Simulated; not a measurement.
# Sn2Li5, PBE: a self-consistent calculation at fixed positions

Program: an electronic-structure code (development build), plane waves with its own PAW datasets. The cell is strained, with displaced atoms. It was generated, and needn't be a real material.

## Input

Lengths are in Å, energies in eV and positions fractional. Keys for the starting density, mixing and convergence are left out.

```yaml
crystal:
  lattice:
    - [2.469428, 4.129162, 0.03348]
    - [-2.231109, 3.991569, -0.018885]
    - [-0.006417, -2.69516, 6.240443]
  atoms:
    - { symbol: Sn, position: [0.024398, 0.073865, 0.214666] }
    - { symbol: Sn, position: [0.931449, 0.907958, 0.783489] }
    - { symbol: Li, position: [0.524381, 0.499467, 0.492465] }
    - { symbol: Li, position: [0.235405, 0.197176, 0.67925] }
    - { symbol: Li, position: [0.783237, 0.821593, 0.361341] }
    - { symbol: Li, position: [0.342732, 0.383352, 0.048173] }
    - { symbol: Li, position: [0.659091, 0.660688, 0.937552] }
kpoints:
  mp_grid: { grid: [5, 5, 3], shift: [0.0, 0.5, 0.5] }
magnetization:
  spin_polarized: false
scf:
  occupations: { method: fermi_dirac }
  lower_state_search: "off"
hamiltonian:
  pseudopotentials: { kind: paw }
  xc: pbe
basis:
  ecutwfc: 420
```

## Result

- Free energy: -13074.0677 eV per cell, -1867.7240 eV per atom (its zero depends on the PAW datasets)
- Energy extrapolated to zero smearing: -13074.0526 eV per cell
- Valence electrons: 43
- k-points at the start of the run: 38
- Spin: not polarised

Electrons near each atom are the smooth valence density's integral over a sphere (radii in Å: Sn 1.40, Li 1.40). The spheres may overlap, only waves up to 11 Å⁻¹ are summed, and the values aren't ionic charges.

| Atom | Electrons |
|---|---|
| Sn 1 | 12.38 |
| Sn 2 | 12.41 |
| Li 3 | 2.59 |
| Li 4 | 2.81 |
| Li 5 | 2.85 |
| Li 6 | 2.77 |
| Li 7 | 2.76 |

Long-wave Fourier components of the smooth valence density, as its integral over the cell times exp(-iG·r), in electrons:

| h k l | d, Å | Re | Im |
|---|---|---|---|
| 0 0 1 | 6.244 | 4.68 | 0.48 |
| 1 0 0 | 4.089 | 15.5 | 3.04 |
| 1 1 -1 | 3.961 | 12.4 | 4.17 |
| 0 1 0 | 3.863 | 13.9 | 1.27 |
| 1 0 -1 | 3.779 | 6.65 | 0.61 |
| 1 1 0 | 3.725 | 10.3 | 2.88 |
| 0 1 -1 | 3.673 | 9.39 | 0.55 |
| 1 0 1 | 3.148 | 0.36 | -1.02 |
| 0 0 2 | 3.122 | -12.3 | 0.66 |
| 1 1 -2 | 3.062 | -3.45 | -0.29 |
| 0 1 1 | 2.999 | -4.22 | -0.29 |
| 1 0 -2 | 2.757 | -9.56 | -0.47 |
| 1 1 1 | 2.756 | -6.74 | -2.31 |
| 0 1 -2 | 2.747 | -8.06 | 0.25 |

This state isn't known to be the ground state.
